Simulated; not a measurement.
# Rb2PdPb4, PBE: a self-consistent calculation at fixed positions

Program: an electronic-structure code (development build), plane waves with its own PAW datasets. The cell is a known structure type with other elements put in, then strained and with its atoms displaced. It was generated, and needn't be a real material.

## Input

Lengths are in Å, energies in eV and positions fractional. Keys for the starting density, mixing and convergence are left out.

```yaml
crystal:
  lattice:
    - [7.577275, 0.000142, 0.002321]
    - [0.000142, 7.575734, 0.003866]
    - [0.001351, 0.002251, 4.41393]
  atoms:
    - { symbol: Rb, position: [0.997949, 0.49946, 0.520422] }
    - { symbol: Rb, position: [0.493649, 0.00676, 0.476694] }
    - { symbol: Pd, position: [0.992804, 0.997902, 0.99361] }
    - { symbol: Pb, position: [0.233076, 0.239495, 0.989965] }
    - { symbol: Pb, position: [0.772548, 0.224503, 0.016825] }
    - { symbol: Pb, position: [0.761867, 0.769074, 0.990027] }
    - { symbol: Pb, position: [0.228383, 0.771715, 0.984781] }
kpoints:
  mp_grid: { grid: [3, 3, 4], shift: [0.0, 0.0, 0.0] }
magnetization:
  spin_polarized: false
scf:
  occupations: { method: fermi_dirac }
  lower_state_search: "off"
hamiltonian:
  pseudopotentials: { kind: paw }
  xc: pbe
basis:
  ecutwfc: 420
```

## Result

- Free energy: -61129.8981 eV per cell, -8732.8426 eV per atom (its zero depends on the PAW datasets)
- Energy extrapolated to zero smearing: -61129.8148 eV per cell
- Valence electrons: 92
- k-points at the start of the run: 19
- Spin: not polarised

Electrons near each atom are the smooth valence density's integral over a sphere (radii in Å: Rb 1.40, Pd 1.40, Pb 1.40). The spheres may overlap, only waves up to 11 Å⁻¹ are summed, and the values aren't ionic charges.

| Atom | Electrons |
|---|---|
| Rb 1 | 7.52 |
| Rb 2 | 7.52 |
| Pd 3 | 17.71 |
| Pb 4 | 12.05 |
| Pb 5 | 12.14 |
| Pb 6 | 12.10 |
| Pb 7 | 12.09 |

Long-wave Fourier components of the smooth valence density, as its integral over the cell times exp(-iG·r), in electrons:

| h k l | d, Å | Re | Im |
|---|---|---|---|
| 1 0 0 | 7.577 | 22.4 | 0.57 |
| 0 1 0 | 7.576 | 22.7 | -0.15 |
| 1 1 0 | 5.357 | 2.58 | 1.26 |
| 1 -1 0 | 5.357 | 3.16 | 1.16 |
| 0 0 1 | 4.414 | 43.4 | 1.66 |
| 0 1 1 | 3.816 | 16.1 | -0.42 |
| 1 0 1 | 3.815 | 19.5 | 2.86 |
| 1 0 -1 | 3.813 | 15.9 | -1.30 |
| 0 1 -1 | 3.812 | 19.8 | 1.25 |
| 2 0 0 | 3.789 | -11.3 | 1.33 |
| 0 2 0 | 3.788 | -11.1 | 0.49 |
| 1 1 1 | 3.409 | 22.4 | 0.60 |
| 1 -1 -1 | 3.407 | 22.5 | 0.06 |
| 1 -1 1 | 3.406 | 23.2 | 3.53 |

This state isn't known to be the ground state.
